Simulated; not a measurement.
# Pb2Ti2O6, r2SCAN: a self-consistent calculation at fixed positions

Program: an electronic-structure code (development build), plane waves with its own PAW datasets. The cell matches entry 2107525 of the Crystallography Open Database, at 1.042 times its volume per atom.

## Input

Lengths are in Å, energies in eV and positions fractional. Keys for the starting density, mixing and convergence are left out.

```yaml
crystal:
  lattice:
    - [3.98811715, 3.98811715, 0.0]
    - [0.0, 3.98811715, 4.12436946]
    - [3.98811715, 0.0, 4.12436946]
  atoms:
    - { symbol: Pb, position: [0.0, 0.0, 0.0] }
    - { symbol: Pb, position: [0.5, 0.5, 0.5] }
    - { symbol: Ti, position: [0.2358, 0.2642, 0.2642] }
    - { symbol: Ti, position: [0.7358, 0.7642, 0.7642] }
    - { symbol: O, position: [0.458, 0.042, 0.042] }
    - { symbol: O, position: [0.958, 0.542, 0.542] }
    - { symbol: O, position: [0.459, 0.541, 0.041] }
    - { symbol: O, position: [0.959, 0.041, 0.541] }
    - { symbol: O, position: [0.459, 0.041, 0.541] }
    - { symbol: O, position: [0.959, 0.541, 0.041] }
kpoints:
  mp_grid: { grid: [4, 4, 4], shift: [0.0, 0.5, 0.5] }
magnetization:
  spin_polarized: true
scf:
  occupations: { method: fermi_dirac, width: 0.0253 }
hamiltonian:
  pseudopotentials: { kind: paw }
  xc: r2scan
basis:
  ecutwfc: 500
```

## Result

- Free energy: -32271.5122 eV per cell, -3227.1512 eV per atom (its zero depends on the PAW datasets)
- Energy extrapolated to zero smearing: -32271.5122 eV per cell
- Valence electrons: 88
- k-points at the start of the run: 11
- Spin: collinear, with every site's spin moment under 0.01 μB

Electrons near each atom are the smooth valence density's integral over a sphere (radii in Å: Pb 1.40, Ti 1.40, O 0.95). The spheres may overlap, only waves up to 11 Å⁻¹ are summed, and the values aren't ionic charges.

| Atom | Electrons |
|---|---|
| Pb 1 | 11.75 |
| Pb 2 | 11.75 |
| Ti 3 | 11.66 |
| Ti 4 | 11.66 |
| O 5 | 5.70 |
| O 6 | 5.70 |
| O 7 | 5.70 |
| O 8 | 5.70 |
| O 9 | 5.70 |
| O 10 | 5.70 |

Long-wave Fourier components of the smooth valence density, as its integral over the cell times exp(-iG·r), in electrons:

| h k l | d, Å | Re | Im |
|---|---|---|---|
| 0 1 1 | 4.124 | -7.18 | 8.02 |
| 1 0 1 | 3.988 | -8.67 | 0.00 |
| 1 1 0 | 3.988 | -8.67 | 0.00 |
| 1 0 -1 | 2.867 | 20.2 | -1.99 |
| 1 1 2 | 2.867 | 20.2 | 1.99 |
| 1 2 1 | 2.867 | 20.2 | 1.99 |
| 1 -1 0 | 2.867 | 20.2 | -1.99 |
| 0 1 -1 | 2.820 | 18.8 | 0.00 |
| 2 1 1 | 2.820 | 18.8 | 0.00 |
| 0 0 2 | 2.328 | 18.9 | -9.01 |
| 0 2 0 | 2.328 | 18.9 | -9.01 |
| 2 0 0 | 2.328 | 18.9 | 9.01 |
| 2 2 2 | 2.328 | 18.9 | -9.01 |
| 0 2 2 | 2.062 | 27.9 | -19.9 |

This state isn't known to be the ground state.
